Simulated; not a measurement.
# O6KClAs4, PBE: a self-consistent calculation at fixed positions

Program: an electronic-structure code (development build), plane waves with its own PAW datasets. The cell is strained, with displaced atoms. It was generated, and needn't be a real material.

## Input

Lengths are in Å, energies in eV and positions fractional. Keys for the starting density, mixing and convergence are left out.

```yaml
crystal:
  lattice:
    - [5.143614, -0.117089, -0.20306]
    - [-2.673209, 4.480721, 0.05639]
    - [-0.343331, -0.08813, 8.654679]
  atoms:
    - { symbol: O, position: [0.49014, 0.002723, 0.310071] }
    - { symbol: O, position: [0.493485, 0.49974, 0.319767] }
    - { symbol: O, position: [0.995711, 0.504033, 0.316814] }
    - { symbol: O, position: [0.008331, 0.502453, 0.685459] }
    - { symbol: O, position: [0.501854, 0.502273, 0.689719] }
    - { symbol: O, position: [0.500674, 0.998809, 0.686602] }
    - { symbol: K, position: [0.008669, 0.005539, 0.49815] }
    - { symbol: Cl, position: [0.992613, 0.993706, 0.993194] }
    - { symbol: As, position: [0.342696, 0.681057, 0.204369] }
    - { symbol: As, position: [0.669194, 0.343694, 0.206896] }
    - { symbol: As, position: [0.33343, 0.673023, 0.792379] }
    - { symbol: As, position: [0.677566, 0.328839, 0.79795] }
kpoints:
  mp_grid: { grid: [4, 4, 2], shift: [0.0, 0.5, 0.0] }
magnetization:
  spin_polarized: false
scf:
  occupations: { method: fermi_dirac, width: 0.0468 }
  lower_state_search: "off"
hamiltonian:
  pseudopotentials: { kind: paw }
  xc: pbe
basis:
  ecutwfc: 420
```

## Result

- Free energy: -25445.8377 eV per cell, -2120.4865 eV per atom (its zero depends on the PAW datasets)
- Energy extrapolated to zero smearing: -25445.8377 eV per cell
- Valence electrons: 112
- k-points at the start of the run: 16
- Spin: not polarised

Electrons near each atom are the smooth valence density's integral over a sphere (radii in Å: O 0.95, K 1.40, Cl 1.28, As 1.40). The spheres may overlap, only waves up to 11 Å⁻¹ are summed, and the values aren't ionic charges.

| Atom | Electrons |
|---|---|
| O 1 | 5.92 |
| O 2 | 5.80 |
| O 3 | 5.90 |
| O 4 | 5.95 |
| O 5 | 5.80 |
| O 6 | 5.92 |
| K 7 | 7.82 |
| Cl 8 | 6.17 |
| As 9 | 15.42 |
| As 10 | 15.60 |
| As 11 | 15.88 |
| As 12 | 15.31 |

Long-wave Fourier components of the smooth valence density, as its integral over the cell times exp(-iG·r), in electrons:

| h k l | d, Å | Re | Im |
|---|---|---|---|
| 0 0 1 | 8.633 | 0.30 | 0.28 |
| 1 -1 0 | 4.528 | -24.0 | -0.39 |
| 0 1 0 | 4.418 | -21.8 | 1.20 |
| 1 0 0 | 4.347 | -22.4 | 0.11 |
| 0 0 2 | 4.316 | -49.7 | 1.17 |
| 1 -1 -1 | 4.110 | -2.72 | 1.23 |
| 1 0 -1 | 4.012 | -3.99 | 0.08 |
| 0 1 -1 | 3.970 | -3.76 | 0.05 |
| 1 -1 1 | 3.917 | -6.00 | -1.11 |
| 0 1 1 | 3.896 | -2.88 | 0.75 |
| 1 0 1 | 3.765 | -3.96 | 2.25 |
| 1 -1 -2 | 3.220 | 33.2 | -0.06 |
| 1 0 -2 | 3.192 | 33.4 | -0.96 |
| 0 1 -2 | 3.124 | 30.0 | -0.99 |

This state isn't known to be the ground state.
